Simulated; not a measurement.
# Ni2Sb2Mn2BeTe, r2SCAN: a self-consistent calculation at fixed positions

Program: an electronic-structure code (development build), plane waves with its own PAW datasets. The cell is a stack of two films. It was generated, and needn't be a real material.

## Input

Lengths are in Å, energies in eV and positions fractional. Keys for the starting density, mixing and convergence are left out.

```yaml
crystal:
  lattice:
    - [4.200713, 0.044352, 0.0659]
    - [2.138767, 3.584192, 0.027163]
    - [0.171297, -0.017371, 10.276502]
  atoms:
    - { symbol: Ni, position: [0.161231, 0.996686, 0.168949] }
    - { symbol: Ni, position: [0.480998, 0.349867, 0.522454] }
    - { symbol: Sb, position: [0.507808, 0.324829, 0.251892] }
    - { symbol: Sb, position: [0.82216, 0.683908, 0.604911] }
    - { symbol: Mn, position: [0.828103, 0.668739, 0.090818] }
    - { symbol: Mn, position: [0.145403, 0.009545, 0.437112] }
    - { symbol: Be, position: [0.06056, 0.544569, 0.801252] }
    - { symbol: Te, position: [0.407665, 0.838528, 0.870434] }
kpoints:
  mp_grid: { grid: [5, 5, 2], shift: [0.0, 0.0, 0.5] }
magnetization:
  spin_polarized: false
scf:
  occupations: { method: fermi_dirac, width: 0.0635 }
  lower_state_search: "off"
hamiltonian:
  pseudopotentials: { kind: paw }
  xc: r2scan
basis:
  ecutwfc: 500
```

## Result

- Free energy: -39579.8393 eV per cell, -4947.4799 eV per atom (its zero depends on the PAW datasets)
- Energy extrapolated to zero smearing: -39579.7311 eV per cell
- Valence electrons: 114
- k-points at the start of the run: 25
- Spin: not polarised

Electrons near each atom are the smooth valence density's integral over a sphere (radii in Å: Ni 1.38, Sb 1.40, Mn 1.40, Be 1.31, Te 1.40). The spheres may overlap, only waves up to 11 Å⁻¹ are summed, and the values aren't ionic charges.

| Atom | Electrons |
|---|---|
| Ni 1 | 17.84 |
| Ni 2 | 17.85 |
| Sb 3 | 13.20 |
| Sb 4 | 13.35 |
| Mn 5 | 14.26 |
| Mn 6 | 14.25 |
| Be 7 | 1.97 |
| Te 8 | 14.19 |

Long-wave Fourier components of the smooth valence density, as its integral over the cell times exp(-iG·r), in electrons:

| h k l | d, Å | Re | Im |
|---|---|---|---|
| 0 0 1 | 10.273 | -10.4 | -19.0 |
| 0 0 2 | 5.136 | 10.8 | -18.8 |
| 1 1 0 | 3.651 | 4.71 | -10.4 |
| 1 0 0 | 3.583 | -8.35 | -9.75 |
| 0 1 0 | 3.561 | 8.15 | 7.26 |
| 1 1 1 | 3.469 | -11.2 | -31.3 |
| 0 0 3 | 3.424 | -37.8 | 10.2 |
| 1 0 1 | 3.415 | -2.06 | -6.17 |
| 1 1 -1 | 3.412 | -9.99 | -3.99 |
| 0 1 -1 | 3.369 | 21.0 | 29.3 |
| 0 1 1 | 3.361 | -6.45 | 9.78 |
| 1 0 -1 | 3.353 | 15.9 | 8.68 |
| 1 1 2 | 3.013 | 4.88 | 18.1 |
| 1 0 2 | 2.981 | 16.2 | -9.26 |

This state isn't known to be the ground state.
